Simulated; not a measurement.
# Sc4Pt6, PBE with spin-orbit coupling: a self-consistent calculation at fixed positions

Program: an electronic-structure code (development build), plane waves with its own PAW datasets. The cell is a known structure type with other elements put in, at an estimated volume. It was generated, and needn't be a real material.

## Input

Lengths are in Å, energies in eV and positions fractional. Keys for the starting density, mixing and convergence are left out.

```yaml
crystal:
  lattice:
    - [3.009677, 5.212913, 0.0]
    - [-3.009677, 5.212913, 0.0]
    - [-3.009677, 1.737634, 5.691635]
  atoms:
    - { symbol: Sc, position: [0.3454, 0.3092, 0.0362] }
    - { symbol: Sc, position: [0.1546, 0.6908, 0.4638] }
    - { symbol: Sc, position: [0.6546, 0.6908, 0.9638] }
    - { symbol: Sc, position: [0.8454, 0.3092, 0.5362] }
    - { symbol: Pt, position: [0.5618, 0.1882, 0.75] }
    - { symbol: Pt, position: [0.25, 0.8118, 0.75] }
    - { symbol: Pt, position: [0.9382, 0.5, 0.75] }
    - { symbol: Pt, position: [0.4382, 0.8118, 0.25] }
    - { symbol: Pt, position: [0.75, 0.1882, 0.25] }
    - { symbol: Pt, position: [0.0618, 0.5, 0.25] }
kpoints:
  mp_grid: { grid: [4, 4, 3], shift: [0.0, 0.0, 0.0] }
magnetization:
  noncollinear: true
  spin_orbit: true
scf:
  occupations: { method: gaussian, width: 0.0152 }
hamiltonian:
  pseudopotentials: { kind: paw_fr }
  xc: pbe
basis:
  ecutwfc: 420
```

## Result

- Free energy: -83887.7724 eV per cell, -8388.7772 eV per atom (its zero depends on the PAW datasets)
- Energy extrapolated to zero smearing: -83887.7717 eV per cell
- Valence electrons: 152
- k-points at the start of the run: 48 (the crystal's symmetry wasn't imposed)
- Spin: spinor wavefunctions, with every site's spin moment under 0.01 μB

Electrons near each atom are the smooth valence density's integral over a sphere (radii in Å: Sc 1.40, Pt 1.40). The spheres may overlap, only waves up to 11 Å⁻¹ are summed, and the values aren't ionic charges.

| Atom | Electrons |
|---|---|
| Sc 1 | 10.56 |
| Sc 2 | 10.56 |
| Sc 3 | 10.56 |
| Sc 4 | 10.56 |
| Pt 5 | 17.21 |
| Pt 6 | 17.21 |
| Pt 7 | 17.21 |
| Pt 8 | 17.21 |
| Pt 9 | 17.21 |
| Pt 10 | 17.21 |

Long-wave Fourier components of the smooth valence density, as its integral over the cell times exp(-iG·r), in electrons:

| h k l | d, Å | Re | Im |
|---|---|---|---|
| 0 1 0 | 4.449 | -18.9 | 0.00 |
| 1 0 -1 | 4.449 | -18.9 | 0.00 |
| 1 1 1 | 4.449 | -18.9 | 0.00 |
| 1 1 -1 | 3.303 | -14.3 | 0.00 |
| 0 1 2 | 3.303 | -14.3 | 0.00 |
| 1 0 1 | 3.303 | -14.3 | 0.00 |
| 1 -1 -1 | 3.010 | -6.40 | 0.00 |
| 1 2 1 | 3.010 | -6.40 | 0.00 |
| 2 1 0 | 3.010 | -6.39 | 0.00 |
| 0 0 2 | 2.846 | -40.1 | 0.00 |
| 1 2 0 | 2.661 | 49.1 | 0.00 |
| 2 1 -1 | 2.661 | -49.1 | 0.00 |
| 1 -1 0 | 2.661 | -49.1 | 0.00 |
| 1 -1 -2 | 2.661 | 49.1 | 0.00 |

This state isn't known to be the ground state.
